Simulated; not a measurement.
# Bi2YIO4, HSE06: a self-consistent calculation at fixed positions

Program: an electronic-structure code (development build), plane waves with its own PAW datasets. The cell is strained, with displaced atoms. It was generated, and needn't be a real material.

## Input

Lengths are in Å, energies in eV and positions fractional. Keys for the starting density, mixing and convergence are left out.

```yaml
crystal:
  lattice:
    - [3.892547, 0.012439, -0.011297]
    - [0.012439, 3.809666, -0.010543]
    - [-0.027686, -0.025837, 9.385056]
  atoms:
    - { symbol: Bi, position: [0.472547, 0.507928, 0.711909] }
    - { symbol: Bi, position: [0.536004, 0.522464, 0.232816] }
    - { symbol: "Y", position: [0.993772, 0.009403, 0.982782] }
    - { symbol: I, position: [0.029551, 0.03181, 0.531212] }
    - { symbol: O, position: [0.519194, 0.038063, 0.853167] }
    - { symbol: O, position: [0.04716, 0.549017, 0.868117] }
    - { symbol: O, position: [0.47463, 0.027896, 0.149072] }
    - { symbol: O, position: [0.982018, 0.461797, 0.114302] }
kpoints:
  mp_grid: { grid: [3, 4, 1], shift: [0, 0, 0] }
magnetization:
  spin_polarized: false
scf:
  occupations: { method: fermi_dirac }
hamiltonian:
  pseudopotentials: { kind: paw }
  xc: hse06
basis:
  ecutwfc: 420
```

## Result

The hybrid ran on the mesh above. Its free energy and density were then corrected to a 5×5×2 mesh, by adding the change that a PBE run showed between the two meshes.

- Free energy: -38441.2344 eV per cell, -4805.1543 eV per atom (its zero depends on the PAW datasets)
- Valence electrons: 82
- k-points at the start of the run: 7
- Spin: not polarised

Electrons near each atom are the smooth valence density's integral over a sphere (radii in Å: Bi 1.40, Y 1.40, I 1.40, O 0.95). The spheres may overlap, only waves up to 11 Å⁻¹ are summed, and the values aren't ionic charges.

| Atom | Electrons |
|---|---|
| Bi 1 | 12.66 |
| Bi 2 | 12.96 |
| Y 3 | 9.20 |
| I 4 | 15.20 |
| O 5 | 5.73 |
| O 6 | 5.76 |
| O 7 | 5.82 |
| O 8 | 5.80 |

Long-wave Fourier components of the smooth valence density, as the integral over the cell of the density times exp(-iG·r), in electrons:

| h k l | d, Å | Re | Im |
|---|---|---|---|
| 0 0 1 | 9.385 | 7.90 | 4.35 |
| 0 0 2 | 4.692 | -3.40 | -10.7 |
| 1 0 0 | 3.892 | -0.52 | -2.62 |
| 0 1 0 | 3.810 | -0.50 | -2.73 |
| 1 0 -1 | 3.603 | -6.79 | -1.06 |
| 1 0 1 | 3.588 | 1.73 | 5.60 |
| 0 1 -1 | 3.537 | -4.22 | -1.82 |
| 0 1 1 | 3.523 | -4.94 | 3.37 |
| 0 0 3 | 3.128 | -15.7 | 8.49 |
| 1 0 -2 | 3.005 | 31.9 | -4.07 |
| 1 0 2 | 2.987 | 31.1 | 0.41 |
| 0 1 -2 | 2.966 | 28.3 | -5.86 |
| 0 1 2 | 2.950 | 23.2 | -0.80 |
| 1 1 0 | 2.731 | 11.1 | -2.79 |

This state isn't known to be the ground state.
